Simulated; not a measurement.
# CsBrS3, r2SCAN: a self-consistent calculation at fixed positions

Program: an electronic-structure code (development build), plane waves with its own PAW datasets. The cell is a known structure type with other elements put in, then strained and with its atoms displaced. It was generated, and needn't be a real material.

## Input

Lengths are in Å, energies in eV and positions fractional. Keys for the starting density, mixing and convergence are left out.

```yaml
crystal:
  lattice:
    - [3.557403, 1.947585, 2.832481]
    - [-3.581656, 1.969272, 2.846854]
    - [0.006656, -3.929973, 2.848945]
  atoms:
    - { symbol: Cs, position: [0.30001, 0.312448, 0.302157] }
    - { symbol: Br, position: [0.827112, 0.776493, 0.826934] }
    - { symbol: S, position: [0.790468, 0.433022, 0.795199] }
    - { symbol: S, position: [0.79884, 0.831698, 0.451243] }
    - { symbol: S, position: [0.403708, 0.783253, 0.802907] }
kpoints:
  mp_grid: { grid: [4, 4, 4], shift: [0.0, 0.5, 0.5] }
magnetization:
  spin_polarized: false
scf:
  occupations: { method: fermi_dirac }
  lower_state_search: "off"
hamiltonian:
  pseudopotentials: { kind: paw }
  xc: r2scan
basis:
  ecutwfc: 500
```

## Result

- Free energy: -11187.7121 eV per cell, -2237.5424 eV per atom (its zero depends on the PAW datasets)
- Energy extrapolated to zero smearing: -11187.6940 eV per cell
- Valence electrons: 34
- k-points at the start of the run: 32
- Spin: not polarised

Electrons near each atom are the smooth valence density's integral over a sphere (radii in Å: Cs 1.40, Br 1.40, S 1.32). The spheres may overlap, only waves up to 11 Å⁻¹ are summed, and the values aren't ionic charges.

| Atom | Electrons |
|---|---|
| Cs 1 | 6.72 |
| Br 2 | 7.80 |
| S 3 | 6.17 |
| S 4 | 5.91 |
| S 5 | 5.53 |

Long-wave Fourier components of the smooth valence density, as its integral over the cell times exp(-iG·r), in electrons:

| h k l | d, Å | Re | Im |
|---|---|---|---|
| 0 1 0 | 4.978 | -2.43 | 5.76 |
| 1 0 0 | 4.943 | -0.82 | 4.57 |
| 0 0 1 | 4.853 | -1.23 | 5.80 |
| 1 -1 0 | 3.570 | 5.94 | -0.46 |
| 0 1 1 | 3.501 | -8.75 | -0.28 |
| 1 0 1 | 3.496 | -6.97 | 0.16 |
| 0 1 -1 | 3.449 | 5.63 | 1.44 |
| 1 1 0 | 3.449 | -5.90 | 0.49 |
| 1 0 -1 | 3.431 | 5.77 | -0.62 |
| 1 -1 1 | 2.879 | -1.87 | -5.17 |
| 1 -1 -1 | 2.872 | -4.46 | 3.35 |
| 1 1 1 | 2.843 | 7.10 | -1.25 |
| 1 1 -1 | 2.780 | -3.37 | -4.51 |
| 0 2 0 | 2.489 | -4.01 | 5.46 |

This state isn't known to be the ground state.
